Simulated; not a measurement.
# B6Ni3Co2, r2SCAN: a self-consistent calculation at fixed positions

Program: an electronic-structure code (development build), plane waves with its own PAW datasets. The cell is a known structure type with other elements put in, at an estimated volume. It was generated, and needn't be a real material.

## Input

Lengths are in Å, energies in eV and positions fractional. Keys for the starting density, mixing and convergence are left out.

```yaml
crystal:
  lattice:
    - [3.475128, 3.895248, 0.0]
    - [3.475128, -3.895248, 0.0]
    - [0.0, 0.0, -3.124501]
  atoms:
    - { symbol: B, position: [0.326, 0.326, 0.5] }
    - { symbol: B, position: [0.674, 0.674, 0.5] }
    - { symbol: Ni, position: [0.0, 0.0, 0.5] }
    - { symbol: B, position: [0.391, 0.077, 0.5] }
    - { symbol: B, position: [0.609, 0.923, 0.5] }
    - { symbol: B, position: [0.077, 0.391, 0.5] }
    - { symbol: B, position: [0.923, 0.609, 0.5] }
    - { symbol: Ni, position: [0.2246, 0.2246, 0.0] }
    - { symbol: Ni, position: [0.7754, 0.7754, 0.0] }
    - { symbol: Co, position: [0.2728, 0.7272, 0.0] }
    - { symbol: Co, position: [0.7272, 0.2728, 0.0] }
kpoints:
  mp_grid: { grid: [4, 4, 6], shift: [0.5, 0.5, 0.5] }
magnetization:
  spin_polarized: false
scf:
  occupations: { method: fermi_dirac }
  lower_state_search: "off"
hamiltonian:
  pseudopotentials: { kind: paw }
  xc: r2scan
basis:
  ecutwfc: 500
```

## Result

- Free energy: -28726.2563 eV per cell, -2611.4778 eV per atom (its zero depends on the PAW datasets)
- Energy extrapolated to zero smearing: -28726.1156 eV per cell
- Valence electrons: 106
- k-points at the start of the run: 18
- Spin: not polarised

Electrons near each atom are the smooth valence density's integral over a sphere (radii in Å: B 1.15, Ni 1.38, Co 1.39). The spheres may overlap, only waves up to 11 Å⁻¹ are summed, and the values aren't ionic charges.

| Atom | Electrons |
|---|---|
| B 1 | 4.87 |
| B 2 | 4.87 |
| Ni 3 | 19.06 |
| B 4 | 4.11 |
| B 5 | 4.11 |
| B 6 | 4.11 |
| B 7 | 4.11 |
| Ni 8 | 19.72 |
| Ni 9 | 19.72 |
| Co 10 | 16.64 |
| Co 11 | 16.64 |

Long-wave Fourier components of the smooth valence density, as its integral over the cell times exp(-iG·r), in electrons:

| h k l | d, Å | Re | Im |
|---|---|---|---|
| 0 1 0 | 5.186 | 15.5 | 0.00 |
| 1 0 0 | 5.186 | 15.5 | 0.00 |
| 1 -1 0 | 3.895 | 19.2 | 0.00 |
| 1 1 0 | 3.475 | 4.88 | 0.00 |
| 0 0 1 | 3.124 | 30.3 | 0.00 |
| 0 1 1 | 2.676 | -11.3 | 0.00 |
| 0 1 -1 | 2.676 | -11.3 | 0.00 |
| 1 0 1 | 2.676 | -11.3 | 0.00 |
| 1 0 -1 | 2.676 | -11.3 | 0.00 |
| 0 2 0 | 2.593 | -33.3 | 0.00 |
| 2 0 0 | 2.593 | -33.3 | 0.00 |
| 1 -1 1 | 2.437 | -9.65 | 0.00 |
| 1 -1 -1 | 2.437 | -9.65 | 0.00 |
| 1 -2 0 | 2.433 | 24.0 | 0.00 |

This state isn't known to be the ground state.
